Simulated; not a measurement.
# Pd3As6Al6Te2Si2, a composed functional: a self-consistent calculation at fixed positions

Program: an electronic-structure code (development build), plane waves with its own PAW datasets. The cell is a stack of two films. It was generated, and needn't be a real material.

## Input

Lengths are in Å, energies in eV and positions fractional. Keys for the starting density, mixing and convergence are left out.

```yaml
crystal:
  lattice:
    - [4.142286, 0.086659, -0.054024]
    - [2.146191, 3.486316, 0.019813]
    - [-0.369568, 0.369873, 28.993052]
  atoms:
    - { symbol: Pd, position: [0.192759, 0.92473, 0.208753] }
    - { symbol: Pd, position: [0.178037, 0.942623, 0.450594] }
    - { symbol: Pd, position: [0.178306, 0.930458, 0.688659] }
    - { symbol: As, position: [0.504327, 0.259534, 0.032626] }
    - { symbol: As, position: [0.50802, 0.263409, 0.273669] }
    - { symbol: As, position: [0.516796, 0.269021, 0.513596] }
    - { symbol: As, position: [0.853029, 0.578256, 0.142559] }
    - { symbol: As, position: [0.855839, 0.601453, 0.384966] }
    - { symbol: As, position: [0.856969, 0.578679, 0.624131] }
    - { symbol: Al, position: [0.514095, 0.246698, 0.122522] }
    - { symbol: Al, position: [0.498956, 0.271124, 0.361214] }
    - { symbol: Al, position: [0.509107, 0.270027, 0.601007] }
    - { symbol: Al, position: [0.852256, 0.592752, 0.055254] }
    - { symbol: Al, position: [0.843348, 0.605405, 0.294182] }
    - { symbol: Al, position: [0.860374, 0.582483, 0.535601] }
    - { symbol: Te, position: [0.012199, 0.372231, 0.761771] }
    - { symbol: Te, position: [0.357028, 0.685888, 0.88683] }
    - { symbol: Si, position: [0.691096, 0.027203, 0.823297] }
    - { symbol: Si, position: [0.012568, 0.366503, 0.951227] }
kpoints:
  mp_grid: { grid: [5, 5, 1], shift: [0.0, 0.5, 0.0] }
magnetization:
  spin_polarized: false
scf:
  occupations: { method: fermi_dirac, width: 0.0522 }
  lower_state_search: "off"
hamiltonian:
  pseudopotentials: { kind: paw }
  xc: { exchange: r2scan, correlation: pbesol }
basis:
  ecutwfc: 500
```

## Result

- Free energy: -68749.0895 eV per cell, -3618.3731 eV per atom (its zero depends on the PAW datasets)
- Energy extrapolated to zero smearing: -68749.0800 eV per cell
- Valence electrons: 202
- k-points at the start of the run: 13
- Spin: not polarised

Electrons near each atom are the smooth valence density's integral over a sphere (radii in Å: Pd 1.40, As 1.40, Al 1.40, Te 1.40, Si 1.40). The spheres may overlap, only waves up to 11 Å⁻¹ are summed, and the values aren't ionic charges.

| Atom | Electrons |
|---|---|
| Pd 1 | 17.09 |
| Pd 2 | 17.09 |
| Pd 3 | 17.10 |
| As 4 | 14.37 |
| As 5 | 14.42 |
| As 6 | 14.40 |
| As 7 | 14.42 |
| As 8 | 14.36 |
| As 9 | 14.38 |
| Al 10 | 2.24 |
| Al 11 | 2.23 |
| Al 12 | 2.22 |
| Al 13 | 2.25 |
| Al 14 | 2.23 |
| Al 15 | 2.23 |
| Te 16 | 14.02 |
| Te 17 | 14.02 |
| Si 18 | 2.86 |
| Si 19 | 2.75 |

Long-wave Fourier components of the smooth valence density, as its integral over the cell times exp(-iG·r), in electrons:

| h k l | d, Å | Re | Im |
|---|---|---|---|
| 0 0 1 | 28.978 | -18.5 | -8.53 |
| 0 0 2 | 14.489 | -10.5 | -10.6 |
| 0 0 3 | 9.659 | -7.62 | -7.55 |
| 0 0 4 | 7.244 | 5.47 | 25.2 |
| 0 0 5 | 5.795 | -2.85 | -21.1 |
| 0 0 6 | 4.830 | -0.59 | -12.2 |
| 0 0 7 | 4.140 | -1.40 | -16.8 |
| 0 0 8 | 3.622 | 25.9 | -32.5 |
| 1 1 0 | 3.616 | 1.89 | -13.0 |
| 1 1 -1 | 3.592 | -11.6 | 4.28 |
| 1 1 1 | 3.584 | 17.7 | 9.29 |
| 1 1 -2 | 3.516 | 6.72 | 10.7 |
| 1 1 2 | 3.501 | -1.15 | 33.1 |
| 1 0 0 | 3.480 | 7.07 | -13.1 |

This state isn't known to be the ground state.
